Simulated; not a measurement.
# O4ClBiDy, r2SCAN: a self-consistent calculation at fixed positions

Program: an electronic-structure code (development build), plane waves with its own PAW datasets. The cell is a crystal's, with a point defect. It was generated, and needn't be a real material.

## Input

Lengths are in Å, energies in eV and positions fractional. Keys for the starting density, mixing and convergence are left out.

```yaml
crystal:
  lattice:
    - [3.790014, 0.021326, 0.008695]
    - [0.021326, 4.009751, 0.023439]
    - [0.020057, 0.054065, 9.242945]
  atoms:
    - { symbol: O, position: [0.501021, 0.98028, 0.853022] }
    - { symbol: O, position: [0.972535, 0.506241, 0.847263] }
    - { symbol: O, position: [0.467455, 0.01707, 0.155129] }
    - { symbol: O, position: [0.025724, 0.491266, 0.149099] }
    - { symbol: Cl, position: [0.970313, 0.953936, 0.513391] }
    - { symbol: Bi, position: [0.459812, 0.516058, 0.740283] }
    - { symbol: Dy, position: [0.02127, 0.993577, 0.990566] }
kpoints:
  mp_grid: { grid: [5, 5, 2], shift: [0.5, 0.0, 0.5] }
magnetization:
  spin_polarized: false
scf:
  occupations: { method: fermi_dirac, width: 0.0361 }
  lower_state_search: standard
hamiltonian:
  pseudopotentials: { kind: paw }
  xc: r2scan
basis:
  ecutwfc: 500
```

## Result

- Free energy: -26379.8722 eV per cell, -3768.5532 eV per atom (its zero depends on the PAW datasets)
- Energy extrapolated to zero smearing: -26379.8533 eV per cell
- Valence electrons: 66
- k-points at the start of the run: 25
- Spin: not polarised

Electrons near each atom are the smooth valence density's integral over a sphere (radii in Å: O 0.95, Cl 1.28, Bi 1.40, Dy 1.40). The spheres may overlap, only waves up to 11 Å⁻¹ are summed, and the values aren't ionic charges.

| Atom | Electrons |
|---|---|
| O 1 | 5.75 |
| O 2 | 5.77 |
| O 3 | 5.29 |
| O 4 | 5.27 |
| Cl 5 | 6.03 |
| Bi 6 | 12.76 |
| Dy 7 | 17.77 |

Long-wave Fourier components of the smooth valence density, as its integral over the cell times exp(-iG·r), in electrons:

| h k l | d, Å | Re | Im |
|---|---|---|---|
| 0 0 1 | 9.242 | 24.8 | 15.1 |
| 0 0 2 | 4.621 | 3.14 | 0.00 |
| 0 1 0 | 4.009 | 9.46 | 2.97 |
| 1 0 0 | 3.790 | 9.53 | -4.37 |
| 0 1 1 | 3.694 | 8.14 | -8.99 |
| 0 1 -1 | 3.663 | 12.9 | 7.52 |
| 1 0 1 | 3.512 | 10.2 | -10.4 |
| 1 0 -1 | 3.501 | 9.98 | 4.36 |
| 0 0 3 | 3.081 | -6.51 | -4.19 |
| 0 1 2 | 3.046 | 22.6 | 2.86 |
| 0 1 -2 | 3.011 | 24.7 | -1.34 |
| 1 0 2 | 2.937 | 20.6 | 2.63 |
| 1 0 -2 | 2.924 | 24.8 | -0.41 |
| 1 1 0 | 2.769 | 4.81 | 0.34 |

This state isn't known to be the ground state.
